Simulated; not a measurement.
# Zr2In2Au4, PBE: a self-consistent calculation at fixed positions

Program: an electronic-structure code (development build), plane waves with its own PAW datasets. The cell is strained, with displaced atoms. It was generated, and needn't be a real material.

## Input

Lengths are in Å, energies in eV and positions fractional. Keys for the starting density, mixing and convergence are left out.

```yaml
crystal:
  lattice:
    - [-6.872836, 3.282815, 3.351643]
    - [3.464795, 0.045509, 3.362889]
    - [3.511326, 3.433652, -0.001021]
  atoms:
    - { symbol: Zr, position: [0.234271, 0.662632, 0.729562] }
    - { symbol: Zr, position: [0.76405, 0.26156, 0.194515] }
    - { symbol: In, position: [0.994869, 0.005115, 0.968681] }
    - { symbol: In, position: [0.492994, 0.453088, 0.506347] }
    - { symbol: Au, position: [0.119861, 0.409466, 0.332319] }
    - { symbol: Au, position: [0.620604, 0.876653, 0.89865] }
    - { symbol: Au, position: [0.392484, 0.073327, 0.155031] }
    - { symbol: Au, position: [0.891228, 0.594575, 0.672179] }
kpoints:
  mp_grid: { grid: [3, 5, 5], shift: [0.5, 0.5, 0.0] }
magnetization:
  spin_polarized: false
scf:
  occupations: { method: fermi_dirac }
  lower_state_search: "off"
hamiltonian:
  pseudopotentials: { kind: paw }
  xc: pbe
basis:
  ecutwfc: 420
```

## Result

- Free energy: -72163.2415 eV per cell, -9020.4052 eV per atom (its zero depends on the PAW datasets)
- Energy extrapolated to zero smearing: -72163.1928 eV per cell
- Valence electrons: 126
- k-points at the start of the run: 38
- Spin: not polarised

Electrons near each atom are the smooth valence density's integral over a sphere (radii in Å: Zr 1.40, In 1.40, Au 1.40). The spheres may overlap, only waves up to 11 Å⁻¹ are summed, and the values aren't ionic charges.

| Atom | Electrons |
|---|---|
| Zr 1 | 10.03 |
| Zr 2 | 10.05 |
| In 3 | 11.58 |
| In 4 | 11.52 |
| Au 5 | 18.04 |
| Au 6 | 17.94 |
| Au 7 | 17.92 |
| Au 8 | 18.06 |

Long-wave Fourier components of the smooth valence density, as its integral over the cell times exp(-iG·r), in electrons:

| h k l | d, Å | Re | Im |
|---|---|---|---|
| 1 0 0 | 7.771 | 1.94 | 0.04 |
| 1 -1 -1 | 4.188 | -3.48 | -0.36 |
| 0 0 1 | 4.120 | 7.41 | -0.53 |
| 0 1 0 | 4.060 | -5.16 | -0.20 |
| 1 0 -1 | 3.966 | 8.42 | 2.49 |
| 0 1 1 | 3.964 | 6.70 | -3.14 |
| 1 -1 0 | 3.895 | -10.4 | 3.22 |
| 2 0 0 | 3.886 | 11.0 | 0.63 |
| 2 -1 -1 | 3.461 | -22.3 | -5.62 |
| 1 0 1 | 3.384 | -20.0 | 11.8 |
| 1 1 0 | 3.360 | -22.9 | 3.98 |
| 2 0 -1 | 3.140 | 0.89 | -3.60 |
| 1 1 1 | 3.110 | -6.93 | -2.35 |
| 2 -1 0 | 3.097 | 1.18 | 4.07 |

This state isn't known to be the ground state.
